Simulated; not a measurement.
# Ba2Hg4Ge4, r2SCAN: a self-consistent calculation at fixed positions

Program: an electronic-structure code (development build), plane waves with its own PAW datasets. The cell is a known structure type with other elements put in, then strained and with its atoms displaced. It was generated, and needn't be a real material.

## Input

Lengths are in Å, energies in eV and positions fractional. Keys for the starting density, mixing and convergence are left out.

```yaml
crystal:
  lattice:
    - [4.764036, -0.003283, -0.001679]
    - [-0.003283, 4.763896, 0.008292]
    - [-0.003927, 0.019396, 11.111395]
  atoms:
    - { symbol: Ba, position: [0.238802, 0.254534, 0.74865] }
    - { symbol: Ba, position: [0.746193, 0.744755, 0.250899] }
    - { symbol: Hg, position: [0.246852, 0.245151, 0.134436] }
    - { symbol: Hg, position: [0.750907, 0.751735, 0.868173] }
    - { symbol: Hg, position: [0.749184, 0.242947, 0.497468] }
    - { symbol: Hg, position: [0.2497, 0.752989, 0.503066] }
    - { symbol: Ge, position: [0.251215, 0.248144, 0.378523] }
    - { symbol: Ge, position: [0.757443, 0.750233, 0.621567] }
    - { symbol: Ge, position: [0.741425, 0.243783, 0.003002] }
    - { symbol: Ge, position: [0.246596, 0.757757, 0.998871] }
kpoints:
  mp_grid: { grid: [4, 4, 2], shift: [0.5, 0.0, 0.5] }
magnetization:
  spin_polarized: false
scf:
  occupations: { method: fermi_dirac }
  lower_state_search: "off"
hamiltonian:
  pseudopotentials: { kind: paw }
  xc: r2scan
basis:
  ecutwfc: 500
```

## Result

- Free energy: -84455.1219 eV per cell, -8445.5122 eV per atom (its zero depends on the PAW datasets)
- Energy extrapolated to zero smearing: -84455.0816 eV per cell
- Valence electrons: 156
- k-points at the start of the run: 16
- Spin: not polarised

Electrons near each atom are the smooth valence density's integral over a sphere (radii in Å: Ba 1.40, Hg 1.40, Ge 1.40). The spheres may overlap, only waves up to 11 Å⁻¹ are summed, and the values aren't ionic charges.

| Atom | Electrons |
|---|---|
| Ba 1 | 7.38 |
| Ba 2 | 7.39 |
| Hg 3 | 18.71 |
| Hg 4 | 18.70 |
| Hg 5 | 18.73 |
| Hg 6 | 18.73 |
| Ge 7 | 12.92 |
| Ge 8 | 12.92 |
| Ge 9 | 12.76 |
| Ge 10 | 12.76 |

Long-wave Fourier components of the smooth valence density, as its integral over the cell times exp(-iG·r), in electrons:

| h k l | d, Å | Re | Im |
|---|---|---|---|
| 0 0 1 | 11.111 | -5.30 | -0.30 |
| 0 0 2 | 5.556 | 42.7 | -0.39 |
| 1 0 0 | 4.764 | 0.73 | -0.01 |
| 0 1 0 | 4.764 | 2.51 | 0.02 |
| 0 1 1 | 4.384 | -28.7 | -0.10 |
| 1 0 -1 | 4.380 | 26.9 | -0.61 |
| 1 0 1 | 4.377 | -27.7 | 1.03 |
| 0 1 -1 | 4.373 | 29.4 | 0.50 |
| 0 0 3 | 3.704 | -16.5 | 0.33 |
| 0 1 2 | 3.623 | -4.80 | 0.30 |
| 1 0 -2 | 3.618 | 7.13 | 1.20 |
| 1 0 2 | 3.615 | -8.38 | -0.34 |
| 0 1 -2 | 3.610 | 8.87 | 0.63 |
| 1 -1 0 | 3.371 | 8.06 | -0.99 |

This state isn't known to be the ground state.
